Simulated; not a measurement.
# ZrAg, PBE: a self-consistent calculation at fixed positions

Program: an electronic-structure code (development build), plane waves with its own PAW datasets. The system is an isolated atom, molecule or cluster in a periodic box.

## Input

Lengths are in Å, energies in eV and positions fractional. Keys for the starting density, mixing and convergence are left out.

```yaml
crystal:
  lattice:
    - [10.56709, 0.0, 0.0]
    - [0.0, 11.204587, 0.0]
    - [0.0, 0.0, 8.881661]
  atoms:
    - { symbol: Zr, position: [0.385066593, 0.374372127, 0.522508811], spin: 2.0 }
    - { symbol: Ag, position: [0.614933407, 0.625627873, 0.477491189], spin: 1.0 }
kpoints:
  mp_grid: { grid: [1, 1, 1], shift: [0.0, 0.0, 0.0] }
magnetization:
  spin_polarized: true
scf:
  occupations: { method: fermi_dirac }
hamiltonian:
  pseudopotentials: { kind: paw }
  xc: pbe
basis:
  ecutwfc: 420
```

## Result

- Free energy: -11766.7831 eV per cell, -5883.3916 eV per atom (its zero depends on the PAW datasets)
- Energy extrapolated to zero smearing: -11766.7357 eV per cell
- Valence electrons: 31
- k-points at the start of the run: 1
- Spin: collinear
- Total spin moment of the cell: about 3.0 μB

Electrons near each atom are the smooth valence density's integral over a sphere (radii in Å: Zr 1.40, Ag 1.40). The spheres may overlap, only waves up to 11 Å⁻¹ are summed, and the values aren't ionic charges. The spin moments are the program's own, from other spheres that don't overlap.

| Atom | Electrons | Spin moment, μB |
|---|---|---|
| Zr 1 | 9.84 | 2.27 |
| Ag 2 | 17.83 | -0.07 |

Long-wave Fourier components of the smooth valence density, as its integral over the cell times exp(-iG·r), in electrons:

| h k l | d, Å | Re | Im |
|---|---|---|---|
| 0 1 0 | 11.205 | -20.9 | 5.28 |
| 1 0 0 | 10.567 | -22.2 | 4.92 |
| 0 0 1 | 8.882 | -28.5 | -1.06 |
| 1 1 0 | 7.688 | 1.88 | -7.45 |
| 1 -1 0 | 7.688 | 28.1 | 0.50 |
| 0 1 1 | 6.960 | 22.1 | -4.51 |
| 0 1 -1 | 6.960 | 16.6 | -5.99 |
| 1 0 1 | 6.799 | 23.0 | -4.11 |
| 1 0 -1 | 6.799 | 17.9 | -5.69 |
| 1 1 1 | 5.813 | -5.41 | 7.32 |
| 1 1 -1 | 5.813 | 1.97 | 7.42 |
| 1 -1 1 | 5.813 | -25.8 | -1.54 |
| 1 -1 -1 | 5.813 | -26.3 | 0.55 |
| 0 2 0 | 5.602 | -0.02 | -7.43 |

This state isn't known to be the ground state.
